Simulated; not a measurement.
# Co2O6Sr2, PBE +U: a self-consistent calculation at fixed positions

Program: an electronic-structure code (development build), plane waves with its own PAW datasets. The cell is a known structure type with other elements put in, at an estimated volume. It was generated, and needn't be a real material.

## Input

Lengths are in Å, energies in eV and positions fractional. Keys for the starting density, mixing and convergence are left out.

```yaml
crystal:
  lattice:
    - [0.0, 3.75784396, 3.75784396]
    - [3.75784396, 0.0, 3.75784396]
    - [3.75784396, 3.75784396, 0.0]
  atoms:
    - { symbol: Co, position: [0.0, 0.0, 0.0], spin: 5.0 }
    - { symbol: Co, position: [0.5, 0.5, 0.5], spin: 5.0 }
    - { symbol: O, position: [0.75, 0.25, 0.25] }
    - { symbol: O, position: [0.25, 0.75, 0.75] }
    - { symbol: O, position: [0.25, 0.75, 0.25] }
    - { symbol: O, position: [0.75, 0.25, 0.75] }
    - { symbol: O, position: [0.25, 0.25, 0.75] }
    - { symbol: O, position: [0.75, 0.75, 0.25] }
    - { symbol: Sr, position: [0.25, 0.25, 0.25] }
    - { symbol: Sr, position: [0.75, 0.75, 0.75] }
kpoints:
  mp_grid: { grid: [4, 4, 4], shift: [0.0, 0.0, 0.0] }
magnetization:
  spin_polarized: true
scf:
  occupations: { method: gaussian, width: 0.0237 }
hamiltonian:
  pseudopotentials: { kind: paw }
  xc: pbe
  hubbard:
    projectors: all-electron-ortho-atomic
    sites: [{ species: Co, l: d, u_eff: 5.98 }]
basis:
  ecutwfc: 420
```

## Result

- Free energy: -20739.8357 eV per cell, -2073.9836 eV per atom (its zero depends on the PAW datasets)
- Energy extrapolated to zero smearing: -20739.8345 eV per cell
- Valence electrons: 90
- k-points at the start of the run: 36 (the crystal's symmetry wasn't imposed)
- Spin: collinear
- Total spin moment of the cell: about 2.0 μB

Electrons near each atom are the smooth valence density's integral over a sphere (radii in Å: Co 1.39, O 0.95, Sr 1.40). The spheres may overlap, only waves up to 11 Å⁻¹ are summed, and the values aren't ionic charges. The spin moments are the program's own, from other spheres that don't overlap.

| Atom | Electrons | Spin moment, μB |
|---|---|---|
| Co 1 | 18.04 | 1.80 |
| Co 2 | 18.04 | 1.80 |
| O 3 | 5.67 | -0.31 |
| O 4 | 5.67 | -0.31 |
| O 5 | 5.68 | -0.29 |
| O 6 | 5.68 | -0.29 |
| O 7 | 5.68 | -0.29 |
| O 8 | 5.68 | -0.29 |
| Sr 9 | 8.15 | 0.01 |
| Sr 10 | 8.15 | 0.01 |

Long-wave Fourier components of the smooth valence density, as its integral over the cell times exp(-iG·r), in electrons:

| h k l | d, Å | Re | Im |
|---|---|---|---|
| 0 1 1 | 3.758 | 25.4 | 0.00 |
| 1 0 1 | 3.758 | 25.4 | 0.00 |
| 1 1 0 | 3.758 | 25.4 | 0.00 |
| 0 1 -1 | 2.657 | 22.8 | 0.00 |
| 1 0 -1 | 2.657 | 22.8 | 0.00 |
| 1 1 2 | 2.657 | 22.8 | 0.00 |
| 1 2 1 | 2.657 | 22.8 | 0.00 |
| 1 -1 0 | 2.657 | 22.8 | 0.00 |
| 2 1 1 | 2.657 | 22.9 | 0.00 |
| 1 2 2 | 2.266 | 0.08 | 0.00 |
| 2 0 1 | 2.266 | -0.05 | 0.00 |
| 2 1 2 | 2.266 | 0.05 | 0.00 |
| 1 0 2 | 2.266 | 0.04 | 0.00 |
| 1 -1 1 | 2.266 | -0.04 | 0.00 |

This state isn't known to be the ground state.
